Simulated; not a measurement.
# In2Ce4Ge4, PBE: a self-consistent calculation at fixed positions

Program: an electronic-structure code (development build), plane waves with its own PAW datasets. The cell is strained, with displaced atoms. It was generated, and needn't be a real material.

## Input

Lengths are in Å, energies in eV and positions fractional. Keys for the starting density, mixing and convergence are left out.

```yaml
crystal:
  lattice:
    - [7.670635, -0.043127, 0.000574]
    - [-0.043127, 7.737873, -0.008138]
    - [0.000333, -0.004714, 4.494674]
  atoms:
    - { symbol: In, position: [0.018149, 0.994928, 0.013827] }
    - { symbol: In, position: [0.509179, 0.503482, 0.030943] }
    - { symbol: Ce, position: [0.171696, 0.66337, 0.496316] }
    - { symbol: Ce, position: [0.331147, 0.185937, 0.487735] }
    - { symbol: Ce, position: [0.807981, 0.311944, 0.49786] }
    - { symbol: Ce, position: [0.685651, 0.824954, 0.481839] }
    - { symbol: Ge, position: [0.378078, 0.884306, 0.981262] }
    - { symbol: Ge, position: [0.117661, 0.374005, 0.986972] }
    - { symbol: Ge, position: [0.609702, 0.129917, 0.970404] }
    - { symbol: Ge, position: [0.878577, 0.615251, 0.005299] }
kpoints:
  mp_grid: { grid: [3, 3, 4], shift: [0.5, 0.5, 0.0] }
magnetization:
  spin_polarized: false
scf:
  occupations: { method: fermi_dirac }
  lower_state_search: "off"
hamiltonian:
  pseudopotentials: { kind: paw }
  xc: pbe
basis:
  ecutwfc: 420
```

## Result

- Free energy: -54684.2869 eV per cell, -5468.4287 eV per atom (its zero depends on the PAW datasets)
- Energy extrapolated to zero smearing: -54683.7886 eV per cell
- Valence electrons: 130
- k-points at the start of the run: 19
- Spin: not polarised

Electrons near each atom are the smooth valence density's integral over a sphere (radii in Å: In 1.40, Ce 1.40, Ge 1.40). The spheres may overlap, only waves up to 11 Å⁻¹ are summed, and the values aren't ionic charges.

| Atom | Electrons |
|---|---|
| In 1 | 11.41 |
| In 2 | 11.43 |
| Ce 3 | 9.30 |
| Ce 4 | 9.32 |
| Ce 5 | 9.28 |
| Ce 6 | 9.27 |
| Ge 7 | 12.92 |
| Ge 8 | 12.92 |
| Ge 9 | 12.98 |
| Ge 10 | 12.94 |

Long-wave Fourier components of the smooth valence density, as its integral over the cell times exp(-iG·r), in electrons:

| h k l | d, Å | Re | Im |
|---|---|---|---|
| 0 1 0 | 7.737 | -0.79 | -1.87 |
| 1 0 0 | 7.670 | -1.00 | -0.18 |
| 1 -1 0 | 5.478 | -11.1 | -3.95 |
| 1 1 0 | 5.417 | -11.4 | 0.20 |
| 0 0 1 | 4.495 | 35.8 | -0.41 |
| 0 1 -1 | 3.890 | -1.70 | -2.54 |
| 0 1 1 | 3.883 | 1.96 | 2.58 |
| 1 0 1 | 3.878 | 0.92 | -2.33 |
| 1 0 -1 | 3.878 | -0.42 | -0.93 |
| 0 2 0 | 3.869 | 4.19 | -0.44 |
| 2 0 0 | 3.835 | 5.84 | -3.12 |
| 1 -1 1 | 3.478 | -1.82 | -9.24 |
| 1 -1 -1 | 3.472 | 0.02 | 2.82 |
| 1 -2 0 | 3.470 | -11.5 | -2.84 |

This state isn't known to be the ground state.
